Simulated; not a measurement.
# Cl6Cs2Ag2, r2SCAN: a self-consistent calculation at fixed positions

Program: an electronic-structure code (development build), plane waves with its own PAW datasets. The cell matches entry 1509779 of the Crystallography Open Database, at 0.974 times its volume per atom.

## Input

Lengths are in Å, energies in eV and positions fractional. Keys for the starting density, mixing and convergence are left out.

```yaml
crystal:
  lattice:
    - [0.0, 7.157962, 0.0]
    - [7.157962, 0.0, 0.0]
    - [3.578981, 3.578981, -5.363789]
  atoms:
    - { symbol: Cl, position: [0.2164, 0.2164, 0.0] }
    - { symbol: Cl, position: [0.2164, 0.7836, 0.0] }
    - { symbol: Cl, position: [0.7836, 0.7836, 0.0] }
    - { symbol: Cl, position: [0.7836, 0.2164, 0.0] }
    - { symbol: Cs, position: [0.75, 0.25, 0.5] }
    - { symbol: Cs, position: [0.25, 0.75, 0.5] }
    - { symbol: Ag, position: [0.5, 0.5, 0.0] }
    - { symbol: Ag, position: [0.0, 0.0, 0.0] }
    - { symbol: Cl, position: [0.2904, 0.2904, 0.4192] }
    - { symbol: Cl, position: [0.7096, 0.7096, 0.5808] }
kpoints:
  mp_grid: { grid: [3, 3, 4], shift: [0.0, 0.0, 0.5] }
magnetization:
  spin_polarized: false
scf:
  occupations: { method: fermi_dirac }
  lower_state_search: "off"
hamiltonian:
  pseudopotentials: { kind: paw }
  xc: r2scan
basis:
  ecutwfc: 500
```

## Result

- Free energy: -33093.1786 eV per cell, -3309.3179 eV per atom (its zero depends on the PAW datasets)
- Energy extrapolated to zero smearing: -33093.1742 eV per cell
- Valence electrons: 98
- k-points at the start of the run: 12
- Spin: not polarised

Electrons near each atom are the smooth valence density's integral over a sphere (radii in Å: Cl 1.28, Cs 1.40, Ag 1.40). The spheres may overlap, only waves up to 11 Å⁻¹ are summed, and the values aren't ionic charges.

| Atom | Electrons |
|---|---|
| Cl 1 | 6.32 |
| Cl 2 | 6.32 |
| Cl 3 | 6.32 |
| Cl 4 | 6.32 |
| Cs 5 | 6.68 |
| Cs 6 | 6.68 |
| Ag 7 | 18.19 |
| Ag 8 | 18.66 |
| Cl 9 | 6.31 |
| Cl 10 | 6.31 |

Long-wave Fourier components of the smooth valence density, as its integral over the cell times exp(-iG·r), in electrons:

| h k l | d, Å | Re | Im |
|---|---|---|---|
| 0 1 0 | 5.954 | 1.87 | 0.00 |
| 0 1 1 | 5.954 | 1.87 | 0.00 |
| 1 0 0 | 5.954 | 1.87 | 0.00 |
| 1 0 1 | 5.954 | 1.87 | 0.00 |
| 0 0 1 | 5.364 | 33.2 | 0.00 |
| 1 1 1 | 5.061 | 32.6 | 0.00 |
| 1 -1 0 | 5.061 | 32.6 | 0.00 |
| 1 1 0 | 3.681 | 29.6 | 0.00 |
| 1 1 2 | 3.681 | 29.6 | 0.00 |
| 1 -1 1 | 3.681 | 29.6 | 0.00 |
| 1 -1 -1 | 3.681 | 29.6 | 0.00 |
| 0 2 1 | 3.579 | 28.9 | 0.00 |
| 2 0 1 | 3.579 | 28.9 | 0.00 |
| 0 1 2 | 3.199 | 8.45 | 0.00 |

This state isn't known to be the ground state.
